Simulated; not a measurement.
# Os2Cl2, PBE: a self-consistent calculation at fixed positions

Program: an electronic-structure code (development build), plane waves with its own PAW datasets. The cell is disordered. It was generated, and needn't be a real material.

## Input

Lengths are in Å, energies in eV and positions fractional. Keys for the starting density, mixing and convergence are left out.

```yaml
crystal:
  lattice:
    - [4.659935, -1.342013, -0.496187]
    - [-0.557938, 5.222222, 1.227108]
    - [-0.895177, 0.059844, 5.965875]
  atoms:
    - { symbol: Os, position: [0.278422, 0.335728, 0.216264] }
    - { symbol: Os, position: [0.859281, 0.811129, 0.879179] }
    - { symbol: Cl, position: [0.502638, 0.220056, 0.773238] }
    - { symbol: Cl, position: [0.982375, 0.647894, 0.438793] }
kpoints:
  mp_grid: { grid: [4, 4, 3], shift: [0.5, 0.0, 0.5] }
magnetization:
  spin_polarized: false
scf:
  occupations: { method: fermi_dirac }
  lower_state_search: "off"
hamiltonian:
  pseudopotentials: { kind: paw }
  xc: pbe
basis:
  ecutwfc: 420
```

## Result

- Free energy: -24914.4769 eV per cell, -6228.6192 eV per atom (its zero depends on the PAW datasets)
- Energy extrapolated to zero smearing: -24914.1945 eV per cell
- Valence electrons: 46
- k-points at the start of the run: 24
- Spin: not polarised

Electrons near each atom are the smooth valence density's integral over a sphere (radii in Å: Os 1.40, Cl 1.28). The spheres may overlap, only waves up to 11 Å⁻¹ are summed, and the values aren't ionic charges.

| Atom | Electrons |
|---|---|
| Os 1 | 13.97 |
| Os 2 | 13.96 |
| Cl 3 | 5.98 |
| Cl 4 | 5.98 |

Long-wave Fourier components of the smooth valence density, as its integral over the cell times exp(-iG·r), in electrons:

| h k l | d, Å | Re | Im |
|---|---|---|---|
| 0 0 1 | 5.760 | 8.06 | -0.34 |
| 0 1 0 | 4.894 | -4.00 | -0.06 |
| 1 0 0 | 4.429 | 5.48 | -1.92 |
| 0 1 1 | 4.096 | -6.06 | 12.0 |
| 1 -1 0 | 4.064 | 18.1 | -8.15 |
| 1 -1 -1 | 3.911 | 2.90 | 4.45 |
| 1 0 -1 | 3.832 | 16.0 | 2.93 |
| 0 1 -1 | 3.447 | 13.7 | -8.00 |
| 1 0 1 | 3.260 | -14.3 | 3.67 |
| 1 -1 1 | 2.936 | 16.3 | -1.36 |
| 0 0 2 | 2.880 | -8.05 | 8.14 |
| 1 1 0 | 2.830 | -13.1 | 18.3 |
| 1 -1 -2 | 2.768 | -13.5 | -5.26 |
| 0 1 2 | 2.695 | -8.95 | 14.8 |

This state isn't known to be the ground state.
